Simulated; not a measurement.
# BaRu2Li2Ge2, PBE: a self-consistent calculation at fixed positions

Program: an electronic-structure code (development build), plane waves with its own PAW datasets. The cell is a known structure type with other elements put in, at an estimated volume. It was generated, and needn't be a real material.

## Input

Lengths are in Å, energies in eV and positions fractional. Keys for the starting density, mixing and convergence are left out.

```yaml
crystal:
  lattice:
    - [4.604218, 0.0, 0.0]
    - [-2.302109, 3.987371, 0.0]
    - [0.0, -2.658244, 8.708068]
  atoms:
    - { symbol: Ba, position: [0.0, 0.0, 0.0] }
    - { symbol: Ru, position: [0.86435, 0.7287, 0.59305] }
    - { symbol: Ru, position: [0.13565, 0.2713, 0.40695] }
    - { symbol: Li, position: [0.4296, 0.8592, 0.2888] }
    - { symbol: Li, position: [0.5704, 0.1408, 0.7112] }
    - { symbol: Ge, position: [0.75706, 0.51412, 0.27118] }
    - { symbol: Ge, position: [0.24294, 0.48588, 0.72882] }
kpoints:
  mp_grid: { grid: [5, 5, 2], shift: [0.0, 0.0, 0.0] }
magnetization:
  spin_polarized: false
scf:
  occupations: { method: fermi_dirac }
  lower_state_search: "off"
hamiltonian:
  pseudopotentials: { kind: paw }
  xc: pbe
basis:
  ecutwfc: 420
```

## Result

- Free energy: -26705.9874 eV per cell, -3815.1411 eV per atom (its zero depends on the PAW datasets)
- Energy extrapolated to zero smearing: -26705.8847 eV per cell
- Valence electrons: 76
- k-points at the start of the run: 18
- Spin: not polarised

Electrons near each atom are the smooth valence density's integral over a sphere (radii in Å: Ba 1.40, Ru 1.40, Li 1.40, Ge 1.40). The spheres may overlap, only waves up to 11 Å⁻¹ are summed, and the values aren't ionic charges.

| Atom | Electrons |
|---|---|
| Ba 1 | 7.34 |
| Ru 2 | 14.70 |
| Ru 3 | 14.70 |
| Li 4 | 2.78 |
| Li 5 | 2.78 |
| Ge 6 | 12.75 |
| Ge 7 | 12.75 |

Long-wave Fourier components of the smooth valence density, as its integral over the cell times exp(-iG·r), in electrons:

| h k l | d, Å | Re | Im |
|---|---|---|---|
| 0 0 1 | 8.708 | -21.4 | 0.00 |
| 0 0 2 | 4.354 | -11.0 | 0.00 |
| 1 0 0 | 3.942 | 17.8 | 0.00 |
| 1 -1 0 | 3.942 | 17.8 | 0.00 |
| 0 1 -1 | 3.942 | 17.8 | 0.00 |
| 1 0 -1 | 3.814 | -17.2 | 0.00 |
| 1 -1 1 | 3.814 | -17.2 | 0.00 |
| 0 1 0 | 3.814 | -17.2 | 0.00 |
| 1 0 1 | 3.403 | 3.26 | 0.00 |
| 1 -1 -1 | 3.403 | 3.26 | 0.00 |
| 0 1 -2 | 3.403 | 3.25 | 0.00 |
| 1 0 -2 | 3.170 | 1.42 | 0.00 |
| 1 -1 2 | 3.170 | 1.42 | 0.00 |
| 0 1 1 | 3.170 | 1.41 | 0.00 |

This state isn't known to be the ground state.
